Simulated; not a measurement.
# Ti2Mn4O8, r2SCAN: a self-consistent calculation at fixed positions

Program: an electronic-structure code (development build), plane waves with its own PAW datasets. The cell is strained, with displaced atoms. It was generated, and needn't be a real material.

## Input

Lengths are in Å, energies in eV and positions fractional. Keys for the starting density, mixing and convergence are left out.

```yaml
crystal:
  lattice:
    - [0.01381, 4.372453, 4.44385]
    - [4.395442, 0.060614, 4.397046]
    - [4.483823, 4.414029, -0.027766]
  atoms:
    - { symbol: Ti, position: [0.108729, 0.124244, 0.146753] }
    - { symbol: Ti, position: [0.877041, 0.848122, 0.91342] }
    - { symbol: Mn, position: [0.465152, 0.535775, 0.539622] }
    - { symbol: Mn, position: [0.963736, 0.533685, 0.521225] }
    - { symbol: Mn, position: [0.521224, 0.484204, 0.005002] }
    - { symbol: Mn, position: [0.484259, 0.986603, 0.498359] }
    - { symbol: O, position: [0.258882, 0.254996, 0.267295] }
    - { symbol: O, position: [0.271458, 0.750591, 0.764476] }
    - { symbol: O, position: [0.262485, 0.243636, 0.729322] }
    - { symbol: O, position: [0.74055, 0.260053, 0.747256] }
    - { symbol: O, position: [0.682812, 0.272522, 0.314046] }
    - { symbol: O, position: [0.769537, 0.717345, 0.752771] }
    - { symbol: O, position: [0.263878, 0.717019, 0.250054] }
    - { symbol: O, position: [0.71729, 0.735343, 0.307161] }
kpoints:
  mp_grid: { grid: [4, 4, 4], shift: [0.0, 0.5, 0.0] }
magnetization:
  spin_polarized: false
scf:
  occupations: { method: cold, width: 0.0539 }
  lower_state_search: "off"
hamiltonian:
  pseudopotentials: { kind: paw }
  xc: r2scan
basis:
  ecutwfc: 500
```

## Result

- Free energy: -25172.6534 eV per cell, -1798.0467 eV per atom (its zero depends on the PAW datasets)
- Energy extrapolated to zero smearing: -25172.6530 eV per cell
- Valence electrons: 132
- k-points at the start of the run: 32
- Spin: not polarised

Electrons near each atom are the smooth valence density's integral over a sphere (radii in Å: Ti 1.40, Mn 1.40, O 0.95). The spheres may overlap, only waves up to 11 Å⁻¹ are summed, and the values aren't ionic charges.

| Atom | Electrons |
|---|---|
| Ti 1 | 10.75 |
| Ti 2 | 10.94 |
| Mn 3 | 14.61 |
| Mn 4 | 14.68 |
| Mn 5 | 14.42 |
| Mn 6 | 14.69 |
| O 7 | 5.64 |
| O 8 | 5.72 |
| O 9 | 5.59 |
| O 10 | 5.62 |
| O 11 | 5.61 |
| O 12 | 5.70 |
| O 13 | 5.63 |
| O 14 | 5.74 |

Long-wave Fourier components of the smooth valence density, as its integral over the cell times exp(-iG·r), in electrons:

| h k l | d, Å | Re | Im |
|---|---|---|---|
| 0 0 1 | 5.152 | -16.2 | 2.47 |
| 1 1 1 | 5.110 | 16.1 | 3.92 |
| 1 0 0 | 5.087 | -16.3 | 0.63 |
| 0 1 0 | 5.016 | -16.5 | 6.12 |
| 1 1 0 | 4.434 | -0.22 | -2.98 |
| 0 1 1 | 4.431 | -1.95 | -8.38 |
| 1 0 1 | 4.362 | 1.95 | 1.60 |
| 1 0 -1 | 3.161 | 16.2 | 1.25 |
| 1 1 2 | 3.146 | -14.9 | -1.08 |
| 2 1 1 | 3.117 | -14.6 | -2.92 |
| 1 2 1 | 3.108 | -15.9 | 3.65 |
| 0 1 -1 | 3.102 | 14.3 | 1.97 |
| 1 -1 0 | 3.073 | 14.7 | -5.86 |
| 0 1 2 | 2.697 | -23.1 | 13.2 |

This state isn't known to be the ground state.
